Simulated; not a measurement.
# Pd2, PBE: a self-consistent calculation at fixed positions

Program: an electronic-structure code (development build), plane waves with its own PAW datasets. The system is an isolated atom, molecule or cluster in a periodic box.

## Input

Lengths are in Å, energies in eV and positions fractional. Keys for the starting density, mixing and convergence are left out.

```yaml
crystal:
  lattice:
    - [9.345338, 0.0, 0.0]
    - [0.0, 12.586104, 0.0]
    - [0.0, 0.0, 10.054257]
  atoms:
    - { symbol: Pd, position: [0.568696085, 0.324277018, 0.437950315], spin: 2.0 }
    - { symbol: Pd, position: [0.431303915, 0.675722982, 0.562049685], spin: 2.0 }
kpoints:
  mp_grid: { grid: [1, 1, 1], shift: [0.0, 0.0, 0.0] }
magnetization:
  spin_polarized: true
scf:
  occupations: { method: fermi_dirac }
hamiltonian:
  pseudopotentials: { kind: paw }
  xc: pbe
basis:
  ecutwfc: 420
```

## Result

- Free energy: -13938.3815 eV per cell, -6969.1908 eV per atom (its zero depends on the PAW datasets)
- Energy extrapolated to zero smearing: -13938.2909 eV per cell
- Valence electrons: 36
- k-points at the start of the run: 1
- Spin: collinear, with every site's spin moment under 0.01 μB

Electrons near each atom are the smooth valence density's integral over a sphere (radii in Å: Pd 1.40). The spheres may overlap, only waves up to 11 Å⁻¹ are summed, and the values aren't ionic charges.

| Atom | Electrons |
|---|---|
| Pd 1 | 16.96 |
| Pd 2 | 16.96 |

Long-wave Fourier components of the smooth valence density, as its integral over the cell times exp(-iG·r), in electrons:

| h k l | d, Å | Re | Im |
|---|---|---|---|
| 0 1 0 | 12.586 | -15.8 | 0.00 |
| 0 0 1 | 10.054 | -31.9 | 0.00 |
| 1 0 0 | 9.345 | -31.1 | 0.00 |
| 0 1 1 | 7.856 | 2.61 | 0.00 |
| 0 1 -1 | 7.856 | 25.4 | 0.00 |
| 1 1 0 | 7.503 | 26.1 | 0.00 |
| 1 -1 0 | 7.503 | 1.20 | 0.00 |
| 1 0 1 | 6.845 | 32.9 | 0.00 |
| 1 0 -1 | 6.845 | 22.4 | 0.00 |
| 0 2 0 | 6.293 | -19.2 | 0.00 |
| 1 1 1 | 6.013 | -15.6 | 0.00 |
| 1 1 -1 | 6.013 | -30.8 | 0.00 |
| 1 -1 1 | 6.013 | -13.2 | 0.00 |
| 1 -1 -1 | 6.013 | 11.1 | 0.00 |

This state isn't known to be the ground state.
